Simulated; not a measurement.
# S4HgIn2, r2SCAN: a self-consistent calculation at fixed positions

Program: an electronic-structure code (development build), plane waves with its own PAW datasets. The cell is a slab in vacuum. It was generated, and needn't be a real material.

## Input

Lengths are in Å, energies in eV and positions fractional. Keys for the starting density, mixing and convergence are left out.

```yaml
crystal:
  lattice:
    - [6.844134, 0.0, 0.0]
    - [-2.652583, 6.497641, 0.0]
    - [0.0, 0.0, 20.38750799]
  atoms:
    - { symbol: S, position: [0.773382, 0.757234, 0.53567156] }
    - { symbol: S, position: [0.202701, 0.745772, 0.44763202] }
    - { symbol: S, position: [0.265529, 0.266539, 0.55236798] }
    - { symbol: S, position: [0.745468, 0.293063, 0.44968367] }
    - { symbol: Hg, position: [0.377922, 0.653014, 0.54369178] }
    - { symbol: In, position: [0.368869, 0.131944, 0.44778111] }
    - { symbol: In, position: [0.882575, 0.155628, 0.5403666] }
kpoints:
  mp_grid: { grid: [3, 3, 1], shift: [0.0, 0.5, 0.0] }
magnetization:
  spin_polarized: false
scf:
  occupations: { method: fermi_dirac }
hamiltonian:
  pseudopotentials: { kind: paw }
  xc: r2scan
basis:
  ecutwfc: 500
```

## Result

- Free energy: -28674.4689 eV per cell, -4096.3527 eV per atom (its zero depends on the PAW datasets)
- Energy extrapolated to zero smearing: -28674.4572 eV per cell
- Valence electrons: 70
- k-points at the start of the run: 5
- Spin: not polarised

Electrons near each atom are the smooth valence density's integral over a sphere (radii in Å: S 1.32, Hg 1.40, In 1.40). The spheres may overlap, only waves up to 11 Å⁻¹ are summed, and the values aren't ionic charges.

| Atom | Electrons |
|---|---|
| S 1 | 5.11 |
| S 2 | 5.16 |
| S 3 | 5.31 |
| S 4 | 5.28 |
| Hg 5 | 18.56 |
| In 6 | 11.38 |
| In 7 | 11.37 |

Long-wave Fourier components of the smooth valence density, as its integral over the cell times exp(-iG·r), in electrons:

| h k l | d, Å | Re | Im |
|---|---|---|---|
| 0 0 1 | 20.387 | -66.1 | 3.90 |
| 0 0 2 | 10.194 | 55.1 | -7.49 |
| 0 0 3 | 6.796 | -39.5 | 10.5 |
| 0 1 0 | 6.498 | 1.81 | -2.19 |
| 1 0 0 | 6.337 | -10.5 | -12.5 |
| 0 1 1 | 6.191 | -5.24 | -1.28 |
| 0 1 -1 | 6.191 | 1.91 | 5.12 |
| 1 0 1 | 6.051 | 9.29 | 12.2 |
| 1 0 -1 | 6.051 | 10.4 | 11.1 |
| 1 -1 0 | 5.751 | -2.98 | 13.8 |
| 1 -1 1 | 5.535 | -8.44 | -9.04 |
| 1 -1 -1 | 5.535 | 14.0 | -17.7 |
| 0 1 2 | 5.479 | 7.96 | 4.75 |
| 0 1 -2 | 5.479 | -5.43 | -7.08 |

This state isn't known to be the ground state.
